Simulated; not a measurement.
# Sb4W2P, PBE: a self-consistent calculation at fixed positions

Program: an electronic-structure code (development build), plane waves with its own PAW datasets. The cell is a crystal's, with a point defect. It was generated, and needn't be a real material.

## Input

Lengths are in Å, energies in eV and positions fractional. Keys for the starting density, mixing and convergence are left out.

```yaml
crystal:
  lattice:
    - [3.603369, 0.095595, -0.004275]
    - [1.633144, -6.458838, -0.055547]
    - [0.006718, -0.047602, -5.685558]
  atoms:
    - { symbol: Sb, position: [0.449585, 0.122475, 0.833488] }
    - { symbol: Sb, position: [0.542607, 0.891584, 0.405272] }
    - { symbol: Sb, position: [0.342526, 0.421384, 0.253375] }
    - { symbol: Sb, position: [0.69509, 0.595685, 0.684074] }
    - { symbol: W, position: [0.163707, 0.828025, 0.995199] }
    - { symbol: W, position: [0.052075, 0.160333, 0.511025] }
    - { symbol: P, position: [0.904929, 0.12798, 0.090425] }
kpoints:
  mp_grid: { grid: [5, 3, 3], shift: [0.0, 0.0, 0.5] }
magnetization:
  spin_polarized: false
scf:
  occupations: { method: fermi_dirac }
  lower_state_search: "off"
hamiltonian:
  pseudopotentials: { kind: paw }
  xc: pbe
basis:
  ecutwfc: 420
```

## Result

- Free energy: -47452.0726 eV per cell, -6778.8675 eV per atom (its zero depends on the PAW datasets)
- Energy extrapolated to zero smearing: -47451.9917 eV per cell
- Valence electrons: 93
- k-points at the start of the run: 23
- Spin: not polarised

Electrons near each atom are the smooth valence density's integral over a sphere (radii in Å: Sb 1.40, W 1.40, P 1.39). The spheres may overlap, only waves up to 11 Å⁻¹ are summed, and the values aren't ionic charges.

| Atom | Electrons |
|---|---|
| Sb 1 | 14.00 |
| Sb 2 | 13.71 |
| Sb 3 | 13.22 |
| Sb 4 | 13.29 |
| W 5 | 12.80 |
| W 6 | 13.13 |
| P 7 | 5.84 |

Long-wave Fourier components of the smooth valence density, as its integral over the cell times exp(-iG·r), in electrons:

| h k l | d, Å | Re | Im |
|---|---|---|---|
| 0 1 0 | 6.499 | 12.2 | -2.12 |
| 0 0 1 | 5.685 | -6.30 | 1.93 |
| 0 1 1 | 4.315 | 0.63 | 6.13 |
| 0 1 -1 | 4.244 | 3.13 | 0.41 |
| 1 0 0 | 3.517 | -13.3 | -8.44 |
| 1 1 0 | 3.423 | -6.79 | -7.86 |
| 0 2 0 | 3.250 | 2.93 | -3.81 |
| 1 0 -1 | 2.993 | 12.6 | -8.89 |
| 1 0 1 | 2.989 | -8.10 | -10.1 |
| 1 1 1 | 2.942 | 22.0 | 9.39 |
| 1 1 -1 | 2.923 | -0.83 | 20.7 |
| 1 -1 0 | 2.843 | 7.72 | -1.63 |
| 0 0 2 | 2.842 | -0.74 | 7.32 |
| 0 2 1 | 2.842 | 22.2 | -0.30 |

This state isn't known to be the ground state.
